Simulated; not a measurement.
# As2Au2Ca2, r2SCAN: a self-consistent calculation at fixed positions

Program: an electronic-structure code (development build), plane waves with its own PAW datasets. The cell is a known structure type with other elements put in, at an estimated volume. It was generated, and needn't be a real material.

## Input

Lengths are in Å, energies in eV and positions fractional. Keys for the starting density, mixing and convergence are left out.

```yaml
crystal:
  lattice:
    - [4.340874, 0.0, 0.0]
    - [-2.170437, 3.759309, 0.0]
    - [0.0, 0.0, 8.047745]
  atoms:
    - { symbol: As, position: [0.3333, 0.6667, 0.75] }
    - { symbol: As, position: [0.6666, 0.3333, 0.25] }
    - { symbol: Au, position: [0.3333, 0.6667, 0.25] }
    - { symbol: Au, position: [0.6666, 0.3333, 0.75] }
    - { symbol: Ca, position: [0.0, 0.0, 0.0] }
    - { symbol: Ca, position: [0.0, 0.0, 0.5] }
kpoints:
  mp_grid: { grid: [5, 5, 3], shift: [0.0, 0.0, 0.5] }
magnetization:
  spin_polarized: false
scf:
  occupations: { method: gaussian, width: 0.0139 }
  lower_state_search: "off"
hamiltonian:
  pseudopotentials: { kind: paw }
  xc: r2scan
basis:
  ecutwfc: 500
```

## Result

- Free energy: -39705.3826 eV per cell, -6617.5638 eV per atom (its zero depends on the PAW datasets)
- Energy extrapolated to zero smearing: -39705.3824 eV per cell
- Valence electrons: 88
- k-points at the start of the run: 18
- Spin: not polarised

Electrons near each atom are the smooth valence density's integral over a sphere (radii in Å: As 1.40, Au 1.40, Ca 1.40). The spheres may overlap, only waves up to 11 Å⁻¹ are summed, and the values aren't ionic charges.

| Atom | Electrons |
|---|---|
| As 1 | 14.33 |
| As 2 | 14.33 |
| Au 3 | 18.07 |
| Au 4 | 18.07 |
| Ca 5 | 8.39 |
| Ca 6 | 8.39 |

Long-wave Fourier components of the smooth valence density, as its integral over the cell times exp(-iG·r), in electrons:

| h k l | d, Å | Re | Im |
|---|---|---|---|
| 0 0 2 | 4.024 | -38.7 | 0.00 |
| 0 1 0 | 3.759 | -12.2 | 0.00 |
| 1 0 0 | 3.759 | -12.2 | -0.01 |
| 1 -1 0 | 3.759 | -12.2 | -0.01 |
| 0 1 1 | 3.406 | 3.57 | 0.00 |
| 0 1 -1 | 3.406 | -3.57 | 0.00 |
| 1 0 1 | 3.406 | -3.57 | 0.00 |
| 1 0 -1 | 3.406 | 3.57 | 0.00 |
| 1 -1 1 | 3.406 | 3.57 | 0.00 |
| 1 -1 -1 | 3.406 | -3.57 | 0.00 |
| 0 1 2 | 2.747 | 30.5 | 0.00 |
| 0 1 -2 | 2.747 | 30.5 | 0.00 |
| 1 0 2 | 2.747 | 30.5 | 0.01 |
| 1 0 -2 | 2.747 | 30.5 | 0.01 |

This state isn't known to be the ground state.
